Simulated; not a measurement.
# IrBaAg3, a composed functional: a self-consistent calculation at fixed positions

Program: an electronic-structure code (development build), plane waves with its own PAW datasets. The cell is a known structure type with other elements put in, at an estimated volume. It was generated, and needn't be a real material.

## Input

Lengths are in Å, energies in eV and positions fractional. Keys for the starting density, mixing and convergence are left out.

```yaml
crystal:
  lattice:
    - [4.6817292, 0.0, 0.0]
    - [0.0, 4.6817292, 0.0]
    - [0.0, 0.0, 4.6817292]
  atoms:
    - { symbol: Ir, position: [0.0, 0.0, 0.0], spin: 1.0 }
    - { symbol: Ba, position: [0.5, 0.5, 0.5], spin: 0.0 }
    - { symbol: Ag, position: [0.5, 0.0, 0.0], spin: 0.0 }
    - { symbol: Ag, position: [0.0, 0.5, 0.0], spin: 0.0 }
    - { symbol: Ag, position: [0.0, 0.0, 0.5], spin: 0.0 }
kpoints:
  mp_grid: { grid: [4, 4, 4], shift: [0, 0, 0] }
magnetization:
  spin_polarized: true
scf:
  occupations: { method: fermi_dirac, width: 0.0391 }
hamiltonian:
  pseudopotentials: { kind: paw }
  xc:
    exchange: pbe
    correlation: pbe
    exx: { coeff: 0.309, omega: 0.119 }
basis:
  ecutwfc: 420
```

## Result

- Free energy: -40671.9885 eV per cell, -8134.3977 eV per atom (its zero depends on the PAW datasets)
- Energy extrapolated to zero smearing: -40671.9851 eV per cell
- Valence electrons: 84
- k-points at the start of the run: 10
- Spin: collinear, with every site's spin moment under 0.01 μB

Electrons near each atom are the smooth valence density's integral over a sphere (radii in Å: Ir 1.40, Ba 1.40, Ag 1.40). The spheres may overlap, only waves up to 11 Å⁻¹ are summed, and the values aren't ionic charges.

| Atom | Electrons |
|---|---|
| Ir 1 | 16.83 |
| Ba 2 | 7.39 |
| Ag 3 | 18.57 |
| Ag 4 | 18.57 |
| Ag 5 | 18.57 |

Long-wave Fourier components of the smooth valence density, as its integral over the cell times exp(-iG·r), in electrons:

| h k l | d, Å | Re | Im |
|---|---|---|---|
| 0 0 1 | 4.682 | 23.4 | 0.00 |
| 0 1 0 | 4.682 | 23.4 | 0.00 |
| 1 0 0 | 4.682 | 23.4 | 0.00 |
| 0 1 1 | 3.311 | 1.43 | 0.00 |
| 0 1 -1 | 3.311 | 1.43 | 0.00 |
| 1 0 1 | 3.311 | 1.43 | 0.00 |
| 1 0 -1 | 3.311 | 1.43 | 0.00 |
| 1 1 0 | 3.311 | 1.43 | 0.00 |
| 1 -1 0 | 3.311 | 1.43 | 0.00 |
| 1 1 1 | 2.703 | -28.8 | 0.00 |
| 1 1 -1 | 2.703 | -28.8 | 0.00 |
| 1 -1 1 | 2.703 | -28.8 | 0.00 |
| 1 -1 -1 | 2.703 | -28.8 | 0.00 |
| 0 0 2 | 2.341 | 39.6 | 0.00 |

This state isn't known to be the ground state.
